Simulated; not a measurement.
# In2Ca4Al2, ωPBEh: a self-consistent calculation at fixed positions

Program: an electronic-structure code (development build), plane waves with its own PAW datasets. The cell is a known structure type with other elements put in, at an estimated volume, with no exact symmetry. It was generated, and needn't be a real material.

## Input

Lengths are in Å, energies in eV and positions fractional. Keys for the starting density, mixing and convergence are left out.

```yaml
crystal:
  lattice:
    - [3.6756608, 0.02140091, 0.06871462]
    - [1.77661939, -10.31046377, 0.18388531]
    - [-0.09667071, 0.07355051, -5.06862166]
  atoms:
    - { symbol: In, position: [0.021117, 0.92185, 0.744502] }
    - { symbol: In, position: [0.97425, 0.087632, 0.243192] }
    - { symbol: Ca, position: [0.219017, 0.561766, 0.739923] }
    - { symbol: Ca, position: [0.761145, 0.434612, 0.244487] }
    - { symbol: Al, position: [0.812711, 0.395422, 0.761624] }
    - { symbol: Al, position: [0.200822, 0.598709, 0.250964] }
    - { symbol: Ca, position: [0.386008, 0.239393, 0.750497] }
    - { symbol: Ca, position: [0.627177, 0.758231, 0.249197] }
kpoints:
  mp_grid: { grid: [4, 1, 3], shift: [0, 0, 0] }
magnetization:
  spin_polarized: false
scf:
  occupations: { method: methfessel_paxton, width: 0.0265 }
hamiltonian:
  pseudopotentials: { kind: paw }
  xc: wpbeh
basis:
  ecutwfc: 420
```

## Result

The hybrid ran on the mesh above. Its free energy and density were then corrected to a 5×2×4 mesh, by adding the change that a PBE run showed between the two meshes.

- Free energy: -19539.6152 eV per cell, -2442.4519 eV per atom (its zero depends on the PAW datasets)
- Valence electrons: 72
- k-points at the start of the run: 7
- Spin: not polarised

Electrons near each atom are the smooth valence density's integral over a sphere (radii in Å: In 1.40, Ca 1.40, Al 1.40). The spheres may overlap, only waves up to 11 Å⁻¹ are summed, and the values aren't ionic charges.

| Atom | Electrons |
|---|---|
| In 1 | 11.36 |
| In 2 | 11.37 |
| Ca 3 | 8.92 |
| Ca 4 | 8.94 |
| Al 5 | 2.57 |
| Al 6 | 2.56 |
| Ca 7 | 8.68 |
| Ca 8 | 8.65 |

Long-wave Fourier components of the smooth valence density, as its integral over the cell times exp(-iG·r), in electrons:

| h k l | d, Å | Re | Im |
|---|---|---|---|
| 0 1 0 | 10.317 | 0.83 | -0.91 |
| 0 2 0 | 5.159 | 7.22 | -0.58 |
| 0 0 1 | 5.064 | 0.05 | -0.01 |
| 0 1 -1 | 4.600 | -0.76 | -1.15 |
| 0 1 1 | 4.494 | 1.05 | -0.34 |
| 0 2 -1 | 3.668 | 6.21 | -1.09 |
| 1 0 0 | 3.624 | 10.5 | 0.71 |
| 1 1 0 | 3.609 | 10.9 | 0.29 |
| 0 2 1 | 3.562 | -6.35 | 0.99 |
| 0 3 0 | 3.439 | -6.01 | -0.17 |
| 1 -1 0 | 3.257 | 13.1 | -0.02 |
| 1 2 0 | 3.224 | 9.16 | -1.24 |
| 1 1 -1 | 3.000 | 23.0 | -0.33 |
| 1 0 -1 | 2.994 | -20.0 | 0.23 |

This state isn't known to be the ground state.
